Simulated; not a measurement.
# S7P2Hg2, LDA: a self-consistent calculation at fixed positions

Program: an electronic-structure code (development build), plane waves with its own PAW datasets. The cell is strained, with displaced atoms. It was generated, and needn't be a real material.

## Input

Lengths are in Å, energies in eV and positions fractional. Keys for the starting density, mixing and convergence are left out.

```yaml
crystal:
  lattice:
    - [0.023751, 5.806634, 0.298433]
    - [5.651026, -2.881129, -0.343302]
    - [2.303777, -0.396487, -8.173747]
  atoms:
    - { symbol: S, position: [0.817656, 0.018164, 0.799704] }
    - { symbol: S, position: [0.719651, 0.944778, 0.208618] }
    - { symbol: S, position: [0.594577, 0.529298, 0.629572] }
    - { symbol: S, position: [0.094622, 0.464724, 0.361923] }
    - { symbol: P, position: [0.901551, 0.801107, 0.705606] }
    - { symbol: P, position: [0.099775, 0.167013, 0.308098] }
    - { symbol: Hg, position: [0.229495, 0.433671, 0.788637] }
    - { symbol: Hg, position: [0.774667, 0.576462, 0.1653] }
    - { symbol: S, position: [0.172139, 0.809356, 0.890818] }
    - { symbol: S, position: [0.357558, 0.275998, 0.124238] }
    - { symbol: S, position: [0.25548, 0.041535, 0.512423] }
kpoints:
  mp_grid: { grid: [4, 4, 3], shift: [0.0, 0.5, 0.5] }
magnetization:
  spin_polarized: false
scf:
  occupations: { method: fermi_dirac, width: 0.0459 }
  lower_state_search: "off"
hamiltonian:
  pseudopotentials: { kind: paw }
  xc: lda
basis:
  ecutwfc: 420
```

## Result

- Free energy: -34582.9543 eV per cell, -3143.9049 eV per atom (its zero depends on the PAW datasets)
- Energy extrapolated to zero smearing: -34582.9543 eV per cell
- Valence electrons: 92
- k-points at the start of the run: 24
- Spin: not polarised

Electrons near each atom are the smooth valence density's integral over a sphere (radii in Å: S 1.32, P 1.39, Hg 1.40). The spheres may overlap, only waves up to 11 Å⁻¹ are summed, and the values aren't ionic charges.

| Atom | Electrons |
|---|---|
| S 1 | 5.35 |
| S 2 | 5.12 |
| S 3 | 5.36 |
| S 4 | 5.31 |
| P 5 | 5.17 |
| P 6 | 5.43 |
| Hg 7 | 18.54 |
| Hg 8 | 18.57 |
| S 9 | 5.22 |
| S 10 | 5.51 |
| S 11 | 5.43 |

Long-wave Fourier components of the smooth valence density, as the integral over the cell of the density times exp(-iG·r), in electrons:

| h k l | d, Å | Re | Im |
|---|---|---|---|
| 0 0 1 | 8.058 | 9.69 | 1.82 |
| 0 1 0 | 5.395 | -22.4 | 0.68 |
| 0 1 1 | 5.293 | -5.02 | 3.70 |
| 1 0 0 | 5.178 | 10.4 | -3.46 |
| 1 -1 0 | 5.021 | 20.6 | 0.02 |
| 1 -1 -1 | 4.785 | 22.1 | -3.60 |
| 1 0 1 | 4.471 | 23.3 | 5.63 |
| 1 0 -1 | 4.250 | -21.8 | 4.96 |
| 0 0 2 | 4.029 | -27.6 | -6.12 |
| 0 1 -1 | 3.959 | -10.0 | 3.84 |
| 1 -1 1 | 3.880 | -17.9 | -1.45 |
| 0 1 2 | 3.839 | 21.8 | 7.96 |
| 1 -1 -2 | 3.569 | 13.4 | -2.65 |
| 1 0 2 | 3.269 | 16.6 | 5.47 |

This state isn't known to be the ground state.
